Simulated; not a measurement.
# Ru2Ti2, PBEsol +U: a self-consistent calculation at fixed positions

Program: an electronic-structure code (development build), plane waves with its own PAW datasets. The cell is a known structure type with other elements put in, at an estimated volume. It was generated, and needn't be a real material.

## Input

Lengths are in Å, energies in eV and positions fractional. Keys for the starting density, mixing and convergence are left out.

```yaml
crystal:
  lattice:
    - [4.770461, 0.0, 0.0]
    - [0.0, 4.345227, 0.0]
    - [-0.352572, 0.0, 2.956726]
  atoms:
    - { symbol: Ru, position: [0.193, 0.75, 0.0525] }
    - { symbol: Ru, position: [0.807, 0.25, 0.9475] }
    - { symbol: Ti, position: [0.279, 0.25, 0.5274] }
    - { symbol: Ti, position: [0.721, 0.75, 0.4726] }
kpoints:
  mp_grid: { grid: [4, 4, 6], shift: [0.5, 0.5, 0.0] }
magnetization:
  spin_polarized: true
  magnetic_field: -2.56
scf:
  occupations: { method: fermi_dirac }
hamiltonian:
  pseudopotentials: { kind: paw }
  xc: pbesol
  hubbard:
    projectors: all-electron-ortho-atomic
    sites:
      - { species: Ru, l: d, u_eff: 2.6 }
      - { species: Ti, l: d, u_eff: 6.83 }
basis:
  ecutwfc: 420
```

## Result

- Free energy: -16566.4279 eV per cell, -4141.6070 eV per atom (its zero depends on the PAW datasets)
- Energy extrapolated to zero smearing: -16566.3933 eV per cell
- Valence electrons: 56
- k-points at the start of the run: 24
- Spin: collinear
- Total spin moment of the cell: about -1.3 μB

Electrons near each atom are the smooth valence density's integral over a sphere (radii in Å: Ru 1.40, Ti 1.40). The spheres may overlap, only waves up to 11 Å⁻¹ are summed, and the values aren't ionic charges. The spin moments are the program's own, from other spheres that don't overlap.

| Atom | Electrons | Spin moment, μB |
|---|---|---|
| Ru 1 | 15.42 | 0.98 |
| Ru 2 | 15.42 | 0.98 |
| Ti 3 | 11.04 | -1.32 |
| Ti 4 | 11.04 | -1.32 |

Long-wave Fourier components of the smooth valence density, as its integral over the cell times exp(-iG·r), in electrons:

| h k l | d, Å | Re | Im |
|---|---|---|---|
| 1 0 0 | 4.737 | 5.70 | 0.00 |
| 1 1 0 | 3.202 | 4.36 | 0.00 |
| 1 -1 0 | 3.202 | -4.36 | 0.00 |
| 0 0 1 | 2.957 | 4.03 | 0.00 |
| 1 0 -1 | 2.653 | 11.0 | 0.00 |
| 0 1 1 | 2.445 | 7.12 | 0.00 |
| 0 1 -1 | 2.445 | -7.12 | 0.00 |
| 1 0 1 | 2.385 | 4.48 | 0.00 |
| 2 0 0 | 2.369 | -22.2 | 0.00 |
| 1 1 -1 | 2.264 | 22.0 | 0.00 |
| 1 -1 -1 | 2.264 | -22.0 | 0.00 |
| 0 2 0 | 2.173 | -23.7 | 0.00 |
| 1 1 1 | 2.091 | 21.9 | 0.00 |
| 1 -1 1 | 2.091 | -21.9 | 0.00 |

This state isn't known to be the ground state.
